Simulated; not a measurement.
# Cl2O2Am2, PBE +U: a self-consistent calculation at fixed positions

Program: an electronic-structure code (development build), plane waves with its own PAW datasets. The cell matches entry 4124687 of the Crystallography Open Database, at 1.013 times its volume per atom.

## Input

Lengths are in Å, energies in eV and positions fractional. Keys for the starting density, mixing and convergence are left out.

```yaml
crystal:
  lattice:
    - [4.01730305, 0.0, 0.0]
    - [0.0, 4.01730305, 0.0]
    - [0.0, 0.0, 6.80932867]
  atoms:
    - { symbol: Cl, position: [0.0, 0.5, 0.635] }
    - { symbol: Cl, position: [0.5, 0.0, 0.365] }
    - { symbol: O, position: [0.0, 0.0, 0.0] }
    - { symbol: O, position: [0.5, 0.5, 0.0] }
    - { symbol: Am, position: [0.0, 0.5, 0.18] }
    - { symbol: Am, position: [0.5, 0.0, 0.82] }
kpoints:
  mp_grid: { grid: [5, 5, 3], shift: [0.0, 0.0, 0.0] }
magnetization:
  spin_polarized: true
scf:
  occupations: { method: fermi_dirac }
hamiltonian:
  pseudopotentials: { kind: paw }
  xc: pbe
  hubbard:
    projectors: all-electron-ortho-atomic
    sites: [{ species: Am, l: f, u_eff: 3.23 }]
basis:
  ecutwfc: 420
```

## Result

- Free energy: -34533.5870 eV per cell, -5755.5978 eV per atom (its zero depends on the PAW datasets)
- Energy extrapolated to zero smearing: -34533.5869 eV per cell
- Valence electrons: 60
- k-points at the start of the run: 38 (the crystal's symmetry wasn't imposed)
- Spin: collinear
- Total spin moment of the cell: about 0.0 μB

Electrons near each atom are the smooth valence density's integral over a sphere (radii in Å: Cl 1.28, O 0.95, Am 1.40). The spheres may overlap, only waves up to 11 Å⁻¹ are summed, and the values aren't ionic charges. The spin moments are the program's own, from other spheres that don't overlap.

| Atom | Electrons | Spin moment, μB |
|---|---|---|
| Cl 1 | 6.26 | 0.00 |
| Cl 2 | 6.26 | 0.00 |
| O 3 | 5.73 | 0.00 |
| O 4 | 5.73 | 0.00 |
| Am 5 | 14.29 | 5.42 |
| Am 6 | 14.29 | -5.42 |

Long-wave Fourier components of the smooth valence density, as the integral over the cell of the density times exp(-iG·r), in electrons:

| h k l | d, Å | Re | Im |
|---|---|---|---|
| 0 0 1 | 6.809 | 15.7 | 0.00 |
| 0 1 1 | 3.460 | 0.00 | 11.6 |
| 0 1 -1 | 3.460 | 0.00 | -11.6 |
| 1 0 1 | 3.460 | 0.00 | -11.6 |
| 1 0 -1 | 3.460 | 0.00 | 11.6 |
| 0 0 2 | 3.405 | -3.64 | 0.00 |
| 1 1 0 | 2.841 | -14.0 | 0.00 |
| 1 -1 0 | 2.841 | -14.0 | 0.00 |
| 1 1 1 | 2.622 | 5.81 | 0.00 |
| 1 1 -1 | 2.622 | 5.81 | 0.00 |
| 1 -1 1 | 2.622 | 5.81 | 0.00 |
| 1 -1 -1 | 2.622 | 5.81 | 0.00 |
| 0 1 2 | 2.597 | 0.00 | 16.7 |
| 0 1 -2 | 2.597 | 0.00 | -16.7 |

This state isn't known to be the ground state. An open f shell has many self-consistent states, and a run often ends in a higher one.
